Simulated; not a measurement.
# BeSe, r2SCAN: a self-consistent calculation at fixed positions

Program: an electronic-structure code (development build), plane waves with its own PAW datasets. The cell is a known structure type with other elements put in, at an estimated volume. It was generated, and needn't be a real material.

## Input

Lengths are in Å, energies in eV and positions fractional. Keys for the starting density, mixing and convergence are left out.

```yaml
crystal:
  lattice:
    - [0.0, 2.561926, 2.561926]
    - [2.561926, 0.0, 2.561926]
    - [2.561926, 2.561926, 0.0]
  atoms:
    - { symbol: Be, position: [0.0, 0.0, 0.0] }
    - { symbol: Se, position: [0.25, 0.25, 0.25] }
kpoints:
  mp_grid: { grid: [6, 6, 6], shift: [0.0, 0.0, 0.0] }
magnetization:
  spin_polarized: false
scf:
  occupations: { method: fermi_dirac }
  lower_state_search: "off"
hamiltonian:
  pseudopotentials: { kind: paw }
  xc: r2scan
basis:
  ecutwfc: 500
```

## Result

- Free energy: -5573.3326 eV per cell, -2786.6663 eV per atom (its zero depends on the PAW datasets)
- Energy extrapolated to zero smearing: -5573.3326 eV per cell
- Valence electrons: 18
- k-points at the start of the run: 16
- Spin: not polarised

Electrons near each atom are the smooth valence density's integral over a sphere (radii in Å: Be 1.31, Se 1.40). The spheres may overlap, only waves up to 11 Å⁻¹ are summed, and the values aren't ionic charges.

| Atom | Electrons |
|---|---|
| Be 1 | 2.16 |
| Se 2 | 15.33 |

Long-wave Fourier components of the smooth valence density, as its integral over the cell times exp(-iG·r), in electrons:

| h k l | d, Å | Re | Im |
|---|---|---|---|
| 0 1 0 | 2.958 | 0.52 | -10.9 |
| 1 0 0 | 2.958 | 0.52 | -10.9 |
| 1 1 1 | 2.958 | 0.52 | 10.9 |
| 0 0 1 | 2.958 | 0.52 | -10.9 |
| 0 1 1 | 2.562 | -9.45 | 0.00 |
| 1 0 1 | 2.562 | -9.45 | 0.00 |
| 1 1 0 | 2.562 | -9.45 | 0.00 |
| 1 2 1 | 1.812 | 6.97 | 0.00 |
| 1 -1 0 | 1.812 | 6.97 | 0.00 |
| 2 1 1 | 1.812 | 6.97 | 0.00 |
| 0 1 -1 | 1.812 | 6.97 | 0.00 |
| 1 0 -1 | 1.812 | 6.97 | 0.00 |
| 1 1 2 | 1.812 | 6.97 | 0.00 |
| 0 2 1 | 1.545 | -0.11 | 5.75 |

This state isn't known to be the ground state.
